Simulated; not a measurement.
# MnO3Y, PBE +U: a self-consistent calculation at fixed positions

Program: an electronic-structure code (development build), plane waves with its own PAW datasets. The cell is a known structure type with other elements put in, at an estimated volume. It was generated, and needn't be a real material.

## Input

Lengths are in Å, energies in eV and positions fractional. Keys for the starting density, mixing and convergence are left out.

```yaml
crystal:
  lattice:
    - [4.06561726, 0.0, 0.0]
    - [0.0, 4.06561726, 0.0]
    - [0.0, 0.0, 4.06561726]
  atoms:
    - { symbol: Mn, position: [0.0, 0.0, 0.0], spin: 4.0 }
    - { symbol: O, position: [0.5, 0.0, 0.0] }
    - { symbol: O, position: [0.0, 0.5, 0.0] }
    - { symbol: O, position: [0.0, 0.0, 0.5] }
    - { symbol: "Y", position: [0.5, 0.5, 0.5] }
kpoints:
  mp_grid: { grid: [5, 5, 5], shift: [0.0, 0.0, 0.0] }
magnetization:
  spin_polarized: true
scf:
  occupations: { method: fermi_dirac, width: 0.0109 }
hamiltonian:
  pseudopotentials: { kind: paw }
  xc: pbe
  hubbard:
    projectors: all-electron-ortho-atomic
    sites: [{ species: Mn, l: d, u_eff: 1.66 }]
basis:
  ecutwfc: 420
```

## Result

- Free energy: -9452.6054 eV per cell, -1890.5211 eV per atom (its zero depends on the PAW datasets)
- Energy extrapolated to zero smearing: -9452.6052 eV per cell
- Valence electrons: 44
- k-points at the start of the run: 10
- Spin: collinear
- Total spin moment of the cell: about 4.0 μB

Electrons near each atom are the smooth valence density's integral over a sphere (radii in Å: Mn 1.40, O 0.95, Y 1.40). The spheres may overlap, only waves up to 11 Å⁻¹ are summed, and the values aren't ionic charges. The spin moments are the program's own, from other spheres that don't overlap.

| Atom | Electrons | Spin moment, μB |
|---|---|---|
| Mn 1 | 14.78 | 3.47 |
| O 2 | 5.61 | 0.00 |
| O 3 | 5.61 | 0.00 |
| O 4 | 5.61 | 0.00 |
| Y 5 | 8.45 | 0.02 |

Eigenvalues of the Hubbard occupation matrices (spin up; spin down):

- Mn 1 3d: 0.75 0.75 0.99 0.99 0.99; 0.08 0.08 0.08 0.19 0.19

Long-wave Fourier components of the smooth valence density, as the integral over the cell of the density times exp(-iG·r), in electrons:

| h k l | d, Å | Re | Im |
|---|---|---|---|
| 0 0 1 | 4.066 | 10.3 | 0.00 |
| 0 1 0 | 4.066 | 10.3 | 0.00 |
| 1 0 0 | 4.066 | 10.3 | 0.00 |
| 0 1 1 | 2.875 | 10.5 | 0.00 |
| 0 1 -1 | 2.875 | 10.5 | 0.00 |
| 1 0 1 | 2.875 | 10.5 | 0.00 |
| 1 0 -1 | 2.875 | 10.5 | 0.00 |
| 1 1 0 | 2.875 | 10.5 | 0.00 |
| 1 -1 0 | 2.875 | 10.5 | 0.00 |
| 1 1 1 | 2.347 | -6.08 | 0.00 |
| 1 1 -1 | 2.347 | -6.08 | 0.00 |
| 1 -1 1 | 2.347 | -6.08 | 0.00 |
| 1 -1 -1 | 2.347 | -6.08 | 0.00 |
| 0 0 2 | 2.033 | 19.7 | 0.00 |

This state isn't known to be the ground state.
